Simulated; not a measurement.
# HoH2, PBE: a self-consistent calculation at fixed positions

Program: an electronic-structure code (development build), plane waves with its own PAW datasets. The cell matches entry 9009018 of the Crystallography Open Database, at 0.997 times its volume per atom.

## Input

Lengths are in Å, energies in eV and positions fractional. Keys for the starting density, mixing and convergence are left out.

```yaml
crystal:
  lattice:
    - [0.0, 2.579859, 2.579859]
    - [2.579859, 0.0, 2.579859]
    - [2.579859, 2.579859, 0.0]
  atoms:
    - { symbol: Ho, position: [0.0, 0.0, 0.0] }
    - { symbol: H, position: [0.25, 0.25, 0.25] }
    - { symbol: H, position: [0.75, 0.75, 0.75] }
kpoints:
  mp_grid: { grid: [6, 6, 6], shift: [0.0, 0.0, 0.0] }
magnetization:
  spin_polarized: false
scf:
  occupations: { method: fermi_dirac }
  lower_state_search: "off"
hamiltonian:
  pseudopotentials: { kind: paw }
  xc: pbe
basis:
  ecutwfc: 420
```

## Result

- Free energy: -11350.5544 eV per cell, -3783.5181 eV per atom (its zero depends on the PAW datasets)
- Energy extrapolated to zero smearing: -11350.2256 eV per cell
- Valence electrons: 23
- k-points at the start of the run: 16
- Spin: not polarised

Electrons near each atom are the smooth valence density's integral over a sphere (radii in Å: Ho 1.40, H 0.66). The spheres may overlap, only waves up to 11 Å⁻¹ are summed, and the values aren't ionic charges.

| Atom | Electrons |
|---|---|
| Ho 1 | 18.99 |
| H 2 | 0.70 |
| H 3 | 0.70 |

Long-wave Fourier components of the smooth valence density, as its integral over the cell times exp(-iG·r), in electrons:

| h k l | d, Å | Re | Im |
|---|---|---|---|
| 0 1 0 | 2.979 | 13.5 | 0.00 |
| 1 0 0 | 2.979 | 13.5 | 0.00 |
| 1 1 1 | 2.979 | 13.5 | 0.00 |
| 0 0 1 | 2.979 | 13.5 | 0.00 |
| 0 1 1 | 2.580 | 10.8 | 0.00 |
| 1 0 1 | 2.580 | 10.8 | 0.00 |
| 1 1 0 | 2.580 | 10.8 | 0.00 |
| 0 1 -1 | 1.824 | 9.21 | 0.00 |
| 1 0 -1 | 1.824 | 9.21 | 0.00 |
| 1 1 2 | 1.824 | 9.21 | 0.00 |
| 1 2 1 | 1.824 | 9.21 | 0.00 |
| 1 -1 0 | 1.824 | 9.21 | 0.00 |
| 2 1 1 | 1.824 | 9.21 | 0.00 |
| 0 2 1 | 1.556 | 6.44 | 0.00 |

This state isn't known to be the ground state.
